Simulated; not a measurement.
# Rb2Sn4Se4, r2SCAN: a self-consistent calculation at fixed positions

Program: an electronic-structure code (development build), plane waves with its own PAW datasets. The cell is a known structure type with other elements put in, at an estimated volume. It was generated, and needn't be a real material.

## Input

Lengths are in Å, energies in eV and positions fractional. Keys for the starting density, mixing and convergence are left out.

```yaml
crystal:
  lattice:
    - [0.0, 7.760362, 0.0]
    - [7.760362, 0.0, 0.0]
    - [3.880181, 3.880181, -5.728624]
  atoms:
    - { symbol: Rb, position: [0.021, 0.021, 0.958] }
    - { symbol: Rb, position: [0.771, 0.271, 0.458] }
    - { symbol: Sn, position: [0.61, 0.41, 0.18] }
    - { symbol: Sn, position: [0.16, 0.46, 0.68] }
    - { symbol: Sn, position: [0.21, 0.41, 0.18] }
    - { symbol: Sn, position: [0.16, 0.86, 0.68] }
    - { symbol: Se, position: [0.95, 0.67, 0.66] }
    - { symbol: Se, position: [0.42, 0.64, 0.16] }
    - { symbol: Se, position: [0.39, 0.67, 0.66] }
    - { symbol: Se, position: [0.42, 0.2, 0.16] }
kpoints:
  mp_grid: { grid: [3, 3, 3], shift: [0.0, 0.0, 0.5] }
magnetization:
  spin_polarized: false
scf:
  occupations: { method: fermi_dirac }
  lower_state_search: "off"
hamiltonian:
  pseudopotentials: { kind: paw }
  xc: r2scan
basis:
  ecutwfc: 500
```

## Result

- Free energy: -52617.0564 eV per cell, -5261.7056 eV per atom (its zero depends on the PAW datasets)
- Energy extrapolated to zero smearing: -52616.9586 eV per cell
- Valence electrons: 138
- k-points at the start of the run: 6
- Spin: not polarised

Electrons near each atom are the smooth valence density's integral over a sphere (radii in Å: Rb 1.40, Sn 1.40, Se 1.40). The spheres may overlap, only waves up to 11 Å⁻¹ are summed, and the values aren't ionic charges.

| Atom | Electrons |
|---|---|
| Rb 1 | 7.58 |
| Rb 2 | 7.58 |
| Sn 3 | 12.64 |
| Sn 4 | 12.64 |
| Sn 5 | 12.64 |
| Sn 6 | 12.64 |
| Se 7 | 15.41 |
| Se 8 | 15.41 |
| Se 9 | 15.41 |
| Se 10 | 15.41 |

Long-wave Fourier components of the smooth valence density, as its integral over the cell times exp(-iG·r), in electrons:

| h k l | d, Å | Re | Im |
|---|---|---|---|
| 0 1 0 | 6.425 | -37.1 | 7.98 |
| 0 1 1 | 6.425 | -37.1 | -7.98 |
| 1 0 0 | 6.425 | -7.98 | -37.1 |
| 1 0 1 | 6.425 | -7.98 | 37.1 |
| 1 1 0 | 3.963 | 20.8 | 15.9 |
| 1 1 2 | 3.963 | 20.8 | -15.9 |
| 1 -1 1 | 3.963 | 20.8 | -15.9 |
| 1 -1 -1 | 3.963 | 20.8 | 15.9 |
| 0 2 1 | 3.880 | 16.4 | 0.00 |
| 2 0 1 | 3.880 | 16.4 | 0.00 |
| 0 1 2 | 3.427 | 37.5 | 20.6 |
| 0 1 -1 | 3.427 | 37.5 | -20.6 |
| 1 0 2 | 3.427 | -20.6 | 37.5 |
| 1 0 -1 | 3.427 | -20.6 | -37.5 |

This state isn't known to be the ground state.
